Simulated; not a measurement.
# F6Be3, r2SCAN: a self-consistent calculation at fixed positions

Program: an electronic-structure code (development build), plane waves with its own PAW datasets. The cell is strained, with displaced atoms. It was generated, and needn't be a real material.

## Input

Lengths are in Å, energies in eV and positions fractional. Keys for the starting density, mixing and convergence are left out.

```yaml
crystal:
  lattice:
    - [2.289743, 4.011947, -0.005358]
    - [-2.313253, 4.02552, 0.050719]
    - [-0.061385, 0.028668, 5.047271]
  atoms:
    - { symbol: F, position: [0.395662, 0.859151, 0.206049] }
    - { symbol: F, position: [0.704822, 0.44075, 0.539584] }
    - { symbol: F, position: [0.842152, 0.733869, 0.886939] }
    - { symbol: F, position: [0.269165, 0.138677, 0.789741] }
    - { symbol: F, position: [0.14385, 0.60004, 0.455545] }
    - { symbol: F, position: [0.579535, 0.2671, 0.108983] }
    - { symbol: Be, position: [0.473069, 0.532275, 0.323109] }
    - { symbol: Be, position: [0.992556, 0.462642, 0.658717] }
    - { symbol: Be, position: [0.537199, 0.001565, 0.979258] }
kpoints:
  mp_grid: { grid: [5, 5, 4], shift: [0.5, 0.5, 0.5] }
magnetization:
  spin_polarized: false
scf:
  occupations: { method: fermi_dirac }
  lower_state_search: "off"
hamiltonian:
  pseudopotentials: { kind: paw }
  xc: r2scan
basis:
  ecutwfc: 500
```

## Result

- Free energy: -5152.0151 eV per cell, -572.4461 eV per atom (its zero depends on the PAW datasets)
- Energy extrapolated to zero smearing: -5152.0151 eV per cell
- Valence electrons: 48
- k-points at the start of the run: 50
- Spin: not polarised

Electrons near each atom are the smooth valence density's integral over a sphere (radii in Å: F 0.96, Be 1.31). The spheres may overlap, only waves up to 11 Å⁻¹ are summed, and the values aren't ionic charges.

| Atom | Electrons |
|---|---|
| F 1 | 6.88 |
| F 2 | 6.91 |
| F 3 | 6.89 |
| F 4 | 6.91 |
| F 5 | 6.87 |
| F 6 | 6.88 |
| Be 7 | 6.99 |
| Be 8 | 5.86 |
| Be 9 | 7.38 |

Long-wave Fourier components of the smooth valence density, as its integral over the cell times exp(-iG·r), in electrons:

| h k l | d, Å | Re | Im |
|---|---|---|---|
| 0 0 1 | 5.046 | 0.83 | 0.00 |
| 1 1 0 | 4.019 | -4.49 | -0.41 |
| 0 1 0 | 4.003 | -4.84 | 1.47 |
| 1 0 0 | 3.984 | -6.35 | -0.64 |
| 0 1 1 | 3.178 | 14.3 | -1.01 |
| 1 1 1 | 3.161 | -4.60 | -7.39 |
| 1 0 -1 | 3.151 | -3.34 | -5.73 |
| 1 1 -1 | 3.126 | -7.61 | 12.0 |
| 1 0 1 | 3.103 | -7.10 | 10.7 |
| 0 1 -1 | 3.096 | 8.58 | -1.32 |
| 0 0 2 | 2.523 | 1.74 | 0.15 |
| 1 2 0 | 2.321 | -5.89 | -10.4 |
| 2 1 0 | 2.310 | -6.81 | 10.2 |
| 1 -1 0 | 2.301 | -4.49 | -12.7 |

This state isn't known to be the ground state.
